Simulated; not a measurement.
# Ca2Tb2As12, a composed functional: a self-consistent calculation at fixed positions

Program: an electronic-structure code (development build), plane waves with its own PAW datasets. The cell is a known structure type with other elements put in, at an estimated volume. It was generated, and needn't be a real material.

## Input

Lengths are in Å, energies in eV and positions fractional. Keys for the starting density, mixing and convergence are left out.

```yaml
crystal:
  lattice:
    - [6.006213, 0.0, 0.0]
    - [0.0, 6.006213, 0.0]
    - [0.0, 0.0, 8.788315]
  atoms:
    - { symbol: Ca, position: [0.0, 0.0, 0.5] }
    - { symbol: Ca, position: [0.0, 0.0, 0.0] }
    - { symbol: Tb, position: [0.5, 0.5, 0.75] }
    - { symbol: Tb, position: [0.5, 0.5, 0.25] }
    - { symbol: As, position: [0.2103, 0.255, 0.3184] }
    - { symbol: As, position: [0.745, 0.2103, 0.8184] }
    - { symbol: As, position: [0.7897, 0.745, 0.3184] }
    - { symbol: As, position: [0.255, 0.7897, 0.8184] }
    - { symbol: As, position: [0.7897, 0.745, 0.6816] }
    - { symbol: As, position: [0.255, 0.7897, 0.1816] }
    - { symbol: As, position: [0.2103, 0.255, 0.6816] }
    - { symbol: As, position: [0.745, 0.2103, 0.1816] }
    - { symbol: As, position: [0.344, 0.6769, 0.5] }
    - { symbol: As, position: [0.3231, 0.344, 0.0] }
    - { symbol: As, position: [0.656, 0.3231, 0.5] }
    - { symbol: As, position: [0.6769, 0.656, 0.0] }
kpoints:
  mp_grid: { grid: [3, 3, 2], shift: [0.5, 0.5, 0.5] }
magnetization:
  spin_polarized: false
scf:
  occupations: { method: fermi_dirac }
  lower_state_search: standard
hamiltonian:
  pseudopotentials: { kind: paw }
  xc: { exchange: r2scan, correlation: pbe }
basis:
  ecutwfc: 500
```

## Result

- Free energy: -81899.2322 eV per cell, -5118.7020 eV per atom (its zero depends on the PAW datasets)
- Energy extrapolated to zero smearing: -81899.0319 eV per cell
- Valence electrons: 238
- k-points at the start of the run: 9 (the crystal's symmetry wasn't imposed)
- Spin: not polarised

Electrons near each atom are the smooth valence density's integral over a sphere (radii in Å: Ca 1.40, Tb 1.40, As 1.40). The spheres may overlap, only waves up to 11 Å⁻¹ are summed, and the values aren't ionic charges.

| Atom | Electrons |
|---|---|
| Ca 1 | 8.98 |
| Ca 2 | 8.98 |
| Tb 3 | 18.08 |
| Tb 4 | 18.08 |
| As 5 | 14.15 |
| As 6 | 14.15 |
| As 7 | 14.15 |
| As 8 | 14.15 |
| As 9 | 14.15 |
| As 10 | 14.15 |
| As 11 | 14.15 |
| As 12 | 14.15 |
| As 13 | 14.09 |
| As 14 | 14.09 |
| As 15 | 14.09 |
| As 16 | 14.09 |

Long-wave Fourier components of the smooth valence density, as its integral over the cell times exp(-iG·r), in electrons:

| h k l | d, Å | Re | Im |
|---|---|---|---|
| 0 1 0 | 6.006 | -31.4 | 0.00 |
| 1 0 0 | 6.006 | -31.4 | 0.00 |
| 0 1 1 | 4.959 | 3.00 | -0.01 |
| 0 1 -1 | 4.959 | 3.00 | 0.01 |
| 1 0 1 | 4.959 | -3.00 | 0.01 |
| 1 0 -1 | 4.959 | -3.00 | -0.01 |
| 0 0 2 | 4.394 | -29.8 | 0.01 |
| 1 1 0 | 4.247 | 54.5 | 0.00 |
| 1 -1 0 | 4.247 | 54.5 | 0.00 |
| 1 1 1 | 3.824 | 3.03 | 0.01 |
| 1 1 -1 | 3.824 | 3.03 | -0.01 |
| 1 -1 1 | 3.824 | -3.03 | -0.01 |
| 1 -1 -1 | 3.824 | -3.03 | 0.01 |
| 0 1 2 | 3.546 | 10.9 | 0.00 |

This state isn't known to be the ground state.
